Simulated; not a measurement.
# Ba2Na2O6Si2, a composed functional: a self-consistent calculation at fixed positions

Program: an electronic-structure code (development build), plane waves with its own PAW datasets. The cell is a slab in vacuum. It was generated, and needn't be a real material.

## Input

Lengths are in Å, energies in eV and positions fractional. Keys for the starting density, mixing and convergence are left out.

```yaml
crystal:
  lattice:
    - [6.586357, 0.0, 0.0]
    - [0.826523, -5.793287, 0.0]
    - [0.0, 0.0, 21.22795387]
  atoms:
    - { symbol: Ba, position: [0.305995, 0.940421, 0.51522211] }
    - { symbol: Ba, position: [0.775335, 0.45457, 0.43745227] }
    - { symbol: Na, position: [0.081818, 0.436736, 0.59368896] }
    - { symbol: Na, position: [0.574616, 0.43209, 0.59958458] }
    - { symbol: O, position: [0.898841, 0.124052, 0.54687958] }
    - { symbol: O, position: [0.199419, 0.278316, 0.4038408] }
    - { symbol: O, position: [0.79466, 0.721515, 0.55527572] }
    - { symbol: O, position: [0.342306, 0.440798, 0.50173666] }
    - { symbol: O, position: [0.310665, 0.663242, 0.40041542] }
    - { symbol: O, position: [0.718492, 0.980389, 0.44862051] }
    - { symbol: Si, position: [0.812383, 0.935891, 0.51572994] }
    - { symbol: Si, position: [0.284844, 0.458555, 0.43574967] }
kpoints:
  mp_grid: { grid: [3, 3, 1], shift: [0.0, 0.0, 0.0] }
magnetization:
  spin_polarized: false
scf:
  occupations: { method: methfessel_paxton, width: 0.036 }
  lower_state_search: "off"
hamiltonian:
  pseudopotentials: { kind: paw }
  xc: { exchange: { slater: 0.27, b88: 0.73 }, correlation: vwn5 }
efield:
  axis: 3
  dipole_correction: true
basis:
  ecutwfc: 420
```

## Result

- Free energy: -19633.0949 eV per cell, -1636.0912 eV per atom (its zero depends on the PAW datasets)
- Energy extrapolated to zero smearing: -19633.0943 eV per cell
- Valence electrons: 82
- k-points at the start of the run: 5
- Spin: not polarised

Electrons near each atom are the smooth valence density's integral over a sphere (radii in Å: Ba 1.40, Na 1.40, O 0.95, Si 1.40). The spheres may overlap, only waves up to 11 Å⁻¹ are summed, and the values aren't ionic charges.

| Atom | Electrons |
|---|---|
| Ba 1 | 7.34 |
| Ba 2 | 7.31 |
| Na 3 | 8.24 |
| Na 4 | 8.22 |
| O 5 | 5.90 |
| O 6 | 5.90 |
| O 7 | 5.83 |
| O 8 | 5.94 |
| O 9 | 5.89 |
| O 10 | 5.79 |
| Si 11 | 7.90 |
| Si 12 | 9.22 |

Long-wave Fourier components of the smooth valence density, as its integral over the cell times exp(-iG·r), in electrons:

| h k l | d, Å | Re | Im |
|---|---|---|---|
| 0 0 1 | 21.228 | -73.4 | 1.22 |
| 0 0 2 | 10.614 | 51.0 | -2.13 |
| 0 0 3 | 7.076 | -22.8 | 2.73 |
| 1 0 0 | 6.520 | 0.41 | -1.56 |
| 1 0 1 | 6.233 | -5.79 | 2.23 |
| 1 0 -1 | 6.233 | 4.83 | -1.23 |
| 0 1 0 | 5.793 | -15.3 | -5.86 |
| 0 1 1 | 5.589 | 13.2 | 1.91 |
| 0 1 -1 | 5.589 | 10.2 | 7.44 |
| 1 0 2 | 5.556 | 8.76 | -1.53 |
| 1 0 -2 | 5.556 | -7.80 | 5.41 |
| 0 0 4 | 5.307 | -2.03 | -3.08 |
| 0 1 2 | 5.085 | -4.52 | 2.49 |
| 0 1 -2 | 5.085 | -0.37 | -5.75 |

This state isn't known to be the ground state.
